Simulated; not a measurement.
# Y3Ag3Mg3, r2SCAN: a self-consistent calculation at fixed positions

Program: an electronic-structure code (development build), plane waves with its own PAW datasets. The cell is a known structure type with other elements put in, at an estimated volume, with no exact symmetry. It was generated, and needn't be a real material.

## Input

Lengths are in Å, energies in eV and positions fractional. Keys for the starting density, mixing and convergence are left out.

```yaml
crystal:
  lattice:
    - [3.86079585, 6.66081757, -0.04752271]
    - [-3.79357377, 6.62200649, -0.01552901]
    - [-0.01728108, -0.01966258, 4.14919365]
  atoms:
    - { symbol: "Y", position: [0.586184, 0.413738, 0.543906] }
    - { symbol: "Y", position: [0.428704, 0.991206, 0.463118] }
    - { symbol: "Y", position: [0.985991, 0.57902, 0.466892] }
    - { symbol: Ag, position: [0.331873, 0.321261, 0.87798] }
    - { symbol: Ag, position: [0.688631, 0.667214, 0.029052] }
    - { symbol: Ag, position: [0.01657, 0.99792, 0.470489] }
    - { symbol: Mg, position: [0.214285, 0.770659, 0.977137] }
    - { symbol: Mg, position: [0.759152, 0.014206, 0.050452] }
    - { symbol: Mg, position: [0.029729, 0.226583, 0.004717] }
kpoints:
  mp_grid: { grid: [3, 3, 4], shift: [0.5, 0.0, 0.0] }
magnetization:
  spin_polarized: false
scf:
  occupations: { method: fermi_dirac }
hamiltonian:
  pseudopotentials: { kind: paw }
  xc: r2scan
basis:
  ecutwfc: 500
```

## Result

- Free energy: -40171.8831 eV per cell, -4463.5426 eV per atom (its zero depends on the PAW datasets)
- Energy extrapolated to zero smearing: -40171.7676 eV per cell
- Valence electrons: 120
- k-points at the start of the run: 19
- Spin: not polarised

Electrons near each atom are the smooth valence density's integral over a sphere (radii in Å: Y 1.40, Ag 1.40, Mg 1.40). The spheres may overlap, only waves up to 11 Å⁻¹ are summed, and the values aren't ionic charges.

| Atom | Electrons |
|---|---|
| Y 1 | 8.74 |
| Y 2 | 8.79 |
| Y 3 | 8.80 |
| Ag 4 | 18.24 |
| Ag 5 | 18.22 |
| Ag 6 | 18.27 |
| Mg 7 | 9.01 |
| Mg 8 | 9.02 |
| Mg 9 | 9.04 |

Long-wave Fourier components of the smooth valence density, as its integral over the cell times exp(-iG·r), in electrons:

| h k l | d, Å | Re | Im |
|---|---|---|---|
| 1 0 0 | 6.661 | 6.76 | -0.76 |
| 1 1 0 | 6.641 | -0.58 | -1.00 |
| 0 1 0 | 6.603 | 6.10 | -1.02 |
| 0 0 1 | 4.149 | 14.2 | 2.22 |
| 2 1 0 | 3.849 | 28.0 | -8.23 |
| 1 -1 0 | 3.827 | 30.1 | -4.11 |
| 1 2 0 | 3.816 | 30.7 | 1.68 |
| 1 0 -1 | 3.541 | -22.6 | 10.9 |
| 1 1 -1 | 3.534 | -6.50 | 1.21 |
| 0 1 1 | 3.517 | -0.27 | -7.68 |
| 0 1 -1 | 3.509 | -22.4 | 11.4 |
| 1 1 1 | 3.504 | -23.3 | -2.37 |
| 1 0 1 | 3.503 | 2.81 | -4.99 |
| 2 0 0 | 3.330 | 1.35 | -5.29 |

This state isn't known to be the ground state.
